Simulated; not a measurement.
# PbTiF3, a composed functional: a self-consistent calculation at fixed positions

Program: an electronic-structure code (development build), plane waves with its own PAW datasets. The cell is a known structure type with other elements put in, at an estimated volume. It was generated, and needn't be a real material.

## Input

Lengths are in Å, energies in eV and positions fractional. Keys for the starting density, mixing and convergence are left out.

```yaml
crystal:
  lattice:
    - [3.999798, 0.0, 0.0]
    - [0.0, 3.999798, 0.0]
    - [0.0, 0.0, 4.283224]
  atoms:
    - { symbol: Pb, position: [0.0, 0.0, 0.0] }
    - { symbol: Ti, position: [0.5, 0.5, 0.54], spin: 1.0 }
    - { symbol: F, position: [0.5, 0.5, 0.118] }
    - { symbol: F, position: [0.5, 0.0, 0.621] }
    - { symbol: F, position: [0.0, 0.5, 0.621] }
kpoints:
  mp_grid: { grid: [3, 3, 3], shift: [0, 0, 0] }
magnetization:
  spin_polarized: true
scf:
  occupations: { method: fermi_dirac }
hamiltonian:
  pseudopotentials: { kind: paw }
  xc:
    exchange: pbe
    correlation: pbe
    exx: [{ coeff: 0.235, omega: 0.706 }, { coeff: 0.036 }]
basis:
  ecutwfc: 420
```

## Result

The hybrid ran on the mesh above. Its free energy and density were then corrected to a 5×5×4 mesh, by adding the change that a PBE run showed between the two meshes.

- Free energy: -16833.9247 eV per cell, -3366.7849 eV per atom (its zero depends on the PAW datasets)
- Valence electrons: 47
- Spin: collinear
- Total spin moment of the cell: about 1.8 μB

Electrons near each atom are the smooth valence density's integral over a sphere (radii in Å: Pb 1.40, Ti 1.40, F 0.96). The spheres may overlap, only waves up to 11 Å⁻¹ are summed, and the values aren't ionic charges. The spin moments are the program's own, from other spheres that don't overlap.

| Atom | Electrons | Spin moment, μB |
|---|---|---|
| Pb 1 | 11.90 | 0.00 |
| Ti 2 | 11.66 | 1.05 |
| F 3 | 6.80 | 0.02 |
| F 4 | 6.80 | 0.03 |
| F 5 | 6.80 | 0.03 |

Long-wave Fourier components of the smooth valence density, as its integral over the cell times exp(-iG·r), in electrons:

| h k l | d, Å | Re | Im |
|---|---|---|---|
| 0 0 1 | 4.283 | -3.36 | 6.55 |
| 0 1 0 | 4.000 | -5.36 | 0.00 |
| 1 0 0 | 4.000 | -5.36 | 0.00 |
| 0 1 1 | 2.923 | 10.3 | 1.87 |
| 0 1 -1 | 2.923 | 10.3 | -1.87 |
| 1 0 1 | 2.923 | 10.3 | 1.87 |
| 1 0 -1 | 2.923 | 10.3 | -1.87 |
| 1 1 0 | 2.828 | 8.63 | 0.00 |
| 1 -1 0 | 2.828 | 8.79 | 0.00 |
| 1 1 1 | 2.360 | 10.1 | -8.18 |
| 1 1 -1 | 2.360 | 10.1 | 8.18 |
| 1 -1 1 | 2.360 | 9.99 | -8.16 |
| 1 -1 -1 | 2.360 | 9.99 | 8.16 |
| 0 0 2 | 2.142 | 10.4 | -15.6 |

This state isn't known to be the ground state.
